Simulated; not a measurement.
# ThBa2Cu2S5, PBE: a self-consistent calculation at fixed positions

Program: an electronic-structure code (development build), plane waves with its own PAW datasets. The cell is strained, with displaced atoms. It was generated, and needn't be a real material.

## Input

Lengths are in Å, energies in eV and positions fractional. Keys for the starting density, mixing and convergence are left out.

```yaml
crystal:
  lattice:
    - [-0.022975, 4.054957, 0.063932]
    - [6.622598, -2.065328, -0.087047]
    - [-2.57159, 1.911804, -8.343124]
  atoms:
    - { symbol: Th, position: [0.00095, 0.991311, 0.996961] }
    - { symbol: Ba, position: [0.175685, 0.66116, 0.308432] }
    - { symbol: Ba, position: [0.828685, 0.357919, 0.695532] }
    - { symbol: Cu, position: [0.528952, 0.822647, 0.72117] }
    - { symbol: Cu, position: [0.44017, 0.198289, 0.314249] }
    - { symbol: S, position: [0.160072, 0.983479, 0.679482] }
    - { symbol: S, position: [0.827773, 0.01418, 0.319607] }
    - { symbol: S, position: [0.394794, 0.71569, 0.951914] }
    - { symbol: S, position: [0.628565, 0.291358, 0.06775] }
    - { symbol: S, position: [0.493717, 0.489507, 0.484499] }
kpoints:
  mp_grid: { grid: [5, 3, 2], shift: [0.5, 0.5, 0.5] }
magnetization:
  spin_polarized: false
scf:
  occupations: { method: fermi_dirac, width: 0.0857 }
  lower_state_search: "off"
hamiltonian:
  pseudopotentials: { kind: paw }
  xc: pbe
basis:
  ecutwfc: 420
```

## Result

- Free energy: -42908.4005 eV per cell, -4290.8400 eV per atom (its zero depends on the PAW datasets)
- Energy extrapolated to zero smearing: -42908.4003 eV per cell
- Valence electrons: 100
- k-points at the start of the run: 15
- Spin: not polarised

Electrons near each atom are the smooth valence density's integral over a sphere (radii in Å: Th 1.40, Ba 1.40, Cu 1.40, S 1.32). The spheres may overlap, only waves up to 11 Å⁻¹ are summed, and the values aren't ionic charges.

| Atom | Electrons |
|---|---|
| Th 1 | 8.68 |
| Ba 2 | 7.41 |
| Ba 3 | 7.39 |
| Cu 4 | 18.66 |
| Cu 5 | 18.90 |
| S 6 | 5.44 |
| S 7 | 5.45 |
| S 8 | 5.53 |
| S 9 | 5.44 |
| S 10 | 5.62 |

Long-wave Fourier components of the smooth valence density, as the integral over the cell of the density times exp(-iG·r), in electrons:

| h k l | d, Å | Re | Im |
|---|---|---|---|
| 0 0 1 | 8.393 | -6.18 | 0.20 |
| 0 1 0 | 6.338 | 16.4 | -0.10 |
| 0 1 -1 | 5.935 | 30.6 | 1.77 |
| 0 1 1 | 4.481 | -19.2 | 6.57 |
| 0 0 2 | 4.197 | -23.6 | 6.56 |
| 0 1 -2 | 4.073 | -15.9 | -3.67 |
| 1 0 0 | 3.840 | -25.8 | -2.65 |
| 1 -1 1 | 3.832 | -23.4 | -1.07 |
| 1 -1 0 | 3.736 | -4.24 | -1.18 |
| 1 0 1 | 3.651 | 0.91 | 1.41 |
| 1 0 -1 | 3.351 | 17.2 | 3.01 |
| 0 2 -1 | 3.290 | 28.3 | -1.20 |
| 1 -1 2 | 3.280 | 20.6 | 0.13 |
| 0 2 0 | 3.169 | -15.6 | 4.29 |

This state isn't known to be the ground state.
